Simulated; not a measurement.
# PtTl2, PBE: a self-consistent calculation at fixed positions

Program: an electronic-structure code (development build), plane waves with its own PAW datasets. The cell is a known structure type with other elements put in, then strained and with its atoms displaced. It was generated, and needn't be a real material.

## Input

Lengths are in Å, energies in eV and positions fractional. Keys for the starting density, mixing and convergence are left out.

```yaml
crystal:
  lattice:
    - [-0.035589, 3.682912, -0.098944]
    - [3.599967, -0.035589, -0.113783]
    - [1.975754, 1.991982, -6.731689]
  atoms:
    - { symbol: Pt, position: [0.984619, 0.009733, 0.008952] }
    - { symbol: Tl, position: [0.320006, 0.349331, 0.364505] }
    - { symbol: Tl, position: [0.624569, 0.664853, 0.654596] }
kpoints:
  mp_grid: { grid: [5, 5, 3], shift: [0.5, 0.5, 0.0] }
magnetization:
  spin_polarized: false
scf:
  occupations: { method: fermi_dirac }
  lower_state_search: "off"
hamiltonian:
  pseudopotentials: { kind: paw }
  xc: pbe
basis:
  ecutwfc: 420
```

## Result

- Free energy: -35409.6861 eV per cell, -11803.2287 eV per atom (its zero depends on the PAW datasets)
- Energy extrapolated to zero smearing: -35409.6561 eV per cell
- Valence electrons: 44
- k-points at the start of the run: 38
- Spin: not polarised

Electrons near each atom are the smooth valence density's integral over a sphere (radii in Å: Pt 1.40, Tl 1.40). The spheres may overlap, only waves up to 11 Å⁻¹ are summed, and the values aren't ionic charges.

| Atom | Electrons |
|---|---|
| Pt 1 | 16.54 |
| Tl 2 | 11.20 |
| Tl 3 | 11.20 |

Long-wave Fourier components of the smooth valence density, as its integral over the cell times exp(-iG·r), in electrons:

| h k l | d, Å | Re | Im |
|---|---|---|---|
| 0 0 1 | 6.609 | 2.53 | -0.09 |
| 1 0 1 | 3.594 | 7.80 | -0.04 |
| 0 1 1 | 3.524 | 7.10 | -0.91 |
| 1 0 0 | 3.496 | 3.23 | -0.40 |
| 0 1 0 | 3.416 | 3.56 | -0.36 |
| 0 0 2 | 3.304 | 8.05 | -0.88 |
| 1 0 2 | 2.901 | 22.8 | 0.50 |
| 0 1 2 | 2.873 | 22.5 | -3.83 |
| 1 0 -1 | 2.753 | 21.9 | 4.39 |
| 0 1 -1 | 2.705 | 21.9 | 0.14 |
| 1 -1 0 | 2.599 | 20.6 | 3.99 |
| 1 1 1 | 2.543 | 19.9 | 0.56 |
| 1 1 2 | 2.440 | -0.04 | -0.75 |
| 1 -1 -1 | 2.425 | 2.40 | 0.11 |

This state isn't known to be the ground state.
